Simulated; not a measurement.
# Co3SSn2, r2SCAN +U: a self-consistent calculation at fixed positions

Program: an electronic-structure code (development build), plane waves with its own PAW datasets. The cell is a crystal's, with a point defect. It was generated, and needn't be a real material.

## Input

Lengths are in Å, energies in eV and positions fractional. Keys for the starting density, mixing and convergence are left out.

```yaml
crystal:
  lattice:
    - [2.737341, 4.894288, -0.022327]
    - [-2.634559, 4.834946, 0.027304]
    - [-0.074799, -3.240727, 4.391387]
  atoms:
    - { symbol: Co, position: [0.99962, 0.995662, 0.494728], spin: 3.0 }
    - { symbol: Co, position: [0.470098, 0.013265, 0.479079], spin: 3.0 }
    - { symbol: Co, position: [0.988945, 0.512324, 0.508232], spin: 3.0 }
    - { symbol: S, position: [0.269869, 0.276083, 0.850788] }
    - { symbol: Sn, position: [0.479864, 0.499334, 0.498894] }
    - { symbol: Sn, position: [0.002307, 0.003575, 0.00556] }
kpoints:
  mp_grid: { grid: [4, 4, 4], shift: [0.0, 0.0, 0.0] }
magnetization:
  spin_polarized: true
scf:
  occupations: { method: tetrahedron }
hamiltonian:
  pseudopotentials: { kind: paw }
  xc: r2scan
  hubbard:
    projectors: all-electron-ortho-atomic
    sites:
      - { species: Co, l: d, u_eff: 4.94 }
      - { species: S, l: p, u_eff: 0.0 }
    v: [{ species: [Co, S], l: [d, p], v: 1.49, r_cut: 2.622 }]
basis:
  ecutwfc: 500
```

## Result

- Free energy: -28371.5623 eV per cell, -4728.5937 eV per atom (its zero depends on the PAW datasets)
- Valence electrons: 85
- k-points at the start of the run: 36
- Spin: collinear
- Total spin moment of the cell: about 5.0 μB

Electrons near each atom are the smooth valence density's integral over a sphere (radii in Å: Co 1.39, S 1.32, Sn 1.40). The spheres may overlap, only waves up to 11 Å⁻¹ are summed, and the values aren't ionic charges. The spin moments are the program's own, from other spheres that don't overlap.

| Atom | Electrons | Spin moment, μB |
|---|---|---|
| Co 1 | 16.67 | 1.72 |
| Co 2 | 16.64 | 1.76 |
| Co 3 | 16.65 | 1.73 |
| S 4 | 5.56 | -0.15 |
| Sn 5 | 12.26 | -0.07 |
| Sn 6 | 12.27 | -0.05 |

Long-wave Fourier components of the smooth valence density, as its integral over the cell times exp(-iG·r), in electrons:

| h k l | d, Å | Re | Im |
|---|---|---|---|
| 1 1 -1 | 4.561 | 13.4 | 2.94 |
| 1 0 0 | 4.442 | 14.4 | -7.32 |
| 0 1 0 | 4.416 | 13.9 | -4.03 |
| 0 0 1 | 4.393 | -41.2 | 1.24 |
| 1 1 0 | 3.916 | 2.01 | 1.08 |
| 1 0 -1 | 3.879 | 2.35 | -0.95 |
| 0 1 -1 | 3.775 | 2.47 | 1.12 |
| 2 1 -1 | 2.803 | 5.13 | 1.67 |
| 1 2 -1 | 2.750 | 4.97 | -0.05 |
| 1 1 -2 | 2.726 | 4.30 | 3.29 |
| 0 1 1 | 2.711 | 4.29 | -4.74 |
| 1 0 1 | 2.686 | 3.66 | 2.31 |
| 1 -1 0 | 2.685 | 5.34 | -4.23 |
| 2 2 -1 | 2.392 | -32.6 | -4.93 |

This state isn't known to be the ground state.
